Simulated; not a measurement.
# TlNb3, a composed functional: a self-consistent calculation at fixed positions

Program: an electronic-structure code (development build), plane waves with its own PAW datasets. The cell is a known structure type with other elements put in, at an estimated volume. It was generated, and needn't be a real material.

## Input

Lengths are in Å, energies in eV and positions fractional. Keys for the starting density, mixing and convergence are left out.

```yaml
crystal:
  lattice:
    - [4.143838, 0.0, 0.0]
    - [0.0, 4.143838, 0.0]
    - [0.0, 0.0, 4.197618]
  atoms:
    - { symbol: Tl, position: [0.0, 0.0, 0.0] }
    - { symbol: Nb, position: [0.0, 0.5, 0.5], spin: 0.7 }
    - { symbol: Nb, position: [0.5, 0.0, 0.5], spin: 0.7 }
    - { symbol: Nb, position: [0.5, 0.5, 0.0], spin: 0.7 }
  symmetry: { detect: false, time_reversal: true }
kpoints:
  mp_grid: { grid: [3, 3, 3], shift: [0, 0, 0] }
magnetization:
  spin_polarized: true
scf:
  occupations: { method: fermi_dirac }
hamiltonian:
  pseudopotentials: { kind: paw }
  xc:
    exchange: pbe
    correlation: pbe
    exx: { coeff: 0.449, omega: 0.117 }
basis:
  ecutwfc: 420
```

## Result

The hybrid ran on the mesh above. Its free energy and density were then corrected to a 4×4×4 mesh, by adding the change that a PBE run showed between the two meshes.

- Free energy: -25117.8278 eV per cell, -6279.4570 eV per atom (its zero depends on the PAW datasets)
- Valence electrons: 52
- k-points at the start of the run: 14
- Spin: collinear
- Total spin moment of the cell: about 0.0 μB

Electrons near each atom are the smooth valence density's integral over a sphere (radii in Å: Tl 1.40, Nb 1.40). The spheres may overlap, only waves up to 11 Å⁻¹ are summed, and the values aren't ionic charges. The spin moments are the program's own, from other spheres that don't overlap.

| Atom | Electrons | Spin moment, μB |
|---|---|---|
| Tl 1 | 11.77 | 0.00 |
| Nb 2 | 11.40 | -0.23 |
| Nb 3 | 11.40 | 0.23 |
| Nb 4 | 11.40 | 0.00 |

Long-wave Fourier components of the smooth valence density, as the integral over the cell of the density times exp(-iG·r), in electrons:

| h k l | d, Å | Re | Im |
|---|---|---|---|
| 0 0 1 | 4.198 | 0.03 | 0.00 |
| 0 1 0 | 4.144 | 0.03 | 0.00 |
| 1 0 0 | 4.144 | 0.03 | 0.00 |
| 0 1 1 | 2.949 | 0.27 | 0.00 |
| 0 1 -1 | 2.949 | 0.27 | 0.00 |
| 1 0 1 | 2.949 | 0.27 | 0.00 |
| 1 0 -1 | 2.949 | 0.27 | 0.00 |
| 1 1 0 | 2.930 | 0.28 | 0.00 |
| 1 -1 0 | 2.930 | 0.28 | 0.00 |
| 1 1 1 | 2.403 | 20.1 | 0.00 |
| 1 1 -1 | 2.403 | 20.1 | 0.00 |
| 1 -1 1 | 2.403 | 20.1 | 0.00 |
| 1 -1 -1 | 2.403 | 20.1 | 0.00 |
| 0 0 2 | 2.099 | 16.1 | 0.00 |

This state isn't known to be the ground state. The atoms' spin moments are those before the correction to the finer mesh.
